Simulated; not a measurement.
# As4Ti4, PBE0: a self-consistent calculation at fixed positions

Program: an electronic-structure code (development build), plane waves with its own PAW datasets. The cell matches entry 1528330 of the Crystallography Open Database, at 1.034 times its volume per atom.

## Input

Lengths are in Å, energies in eV and positions fractional. Keys for the starting density, mixing and convergence are left out.

```yaml
crystal:
  lattice:
    - [1.845401, 3.196325, 0.0]
    - [-1.845401, 3.196325, 0.0]
    - [0.0, 0.0, 12.437497]
  atoms:
    - { symbol: As, position: [0.0, 0.0, 0.0] }
    - { symbol: As, position: [0.0, 0.0, 0.5] }
    - { symbol: As, position: [0.3333, 0.3334, 0.75] }
    - { symbol: As, position: [0.6666, 0.6667, 0.25] }
    - { symbol: Ti, position: [0.3333, 0.3334, 0.125] }
    - { symbol: Ti, position: [0.6666, 0.6667, 0.625] }
    - { symbol: Ti, position: [0.3333, 0.3334, 0.375] }
    - { symbol: Ti, position: [0.6667, 0.6667, 0.875] }
kpoints:
  mp_grid: { grid: [4, 4, 1], shift: [0, 0, 0] }
magnetization:
  spin_polarized: false
scf:
  occupations: { method: fermi_dirac }
hamiltonian:
  pseudopotentials: { kind: paw }
  xc: pbe0
basis:
  ecutwfc: 420
```

## Result

The hybrid ran on the mesh above. Its free energy and density were then corrected to a 6×6×2 mesh, by adding the change that a PBE run showed between the two meshes.

- Free energy: -29433.0801 eV per cell, -3679.1350 eV per atom (its zero depends on the PAW datasets)
- Valence electrons: 108
- k-points at the start of the run: 10
- Spin: not polarised

Electrons near each atom are the smooth valence density's integral over a sphere (radii in Å: As 1.40, Ti 1.40). The spheres may overlap, only waves up to 11 Å⁻¹ are summed, and the values aren't ionic charges.

| Atom | Electrons |
|---|---|
| As 1 | 14.34 |
| As 2 | 14.34 |
| As 3 | 14.33 |
| As 4 | 14.33 |
| Ti 5 | 10.79 |
| Ti 6 | 10.78 |
| Ti 7 | 10.78 |
| Ti 8 | 10.79 |

Long-wave Fourier components of the smooth valence density, as its integral over the cell times exp(-iG·r), in electrons:

| h k l | d, Å | Re | Im |
|---|---|---|---|
| 0 0 2 | 6.219 | -0.06 | 0.00 |
| 0 1 0 | 3.196 | -4.62 | 0.01 |
| 1 0 0 | 3.196 | -4.61 | -0.01 |
| 1 1 0 | 3.196 | -4.60 | 0.00 |
| 0 0 4 | 3.109 | 11.9 | 0.00 |
| 0 1 1 | 3.096 | -0.29 | 0.00 |
| 0 1 -1 | 3.096 | 0.29 | 0.00 |
| 1 0 1 | 3.096 | -0.30 | 0.00 |
| 1 0 -1 | 3.096 | 0.30 | 0.00 |
| 1 1 1 | 3.096 | 0.30 | 0.00 |
| 1 1 -1 | 3.096 | -0.31 | 0.00 |
| 0 1 2 | 2.843 | 29.1 | 0.00 |
| 0 1 -2 | 2.843 | 29.1 | 0.00 |
| 1 0 2 | 2.843 | 29.1 | 0.01 |

This state isn't known to be the ground state.
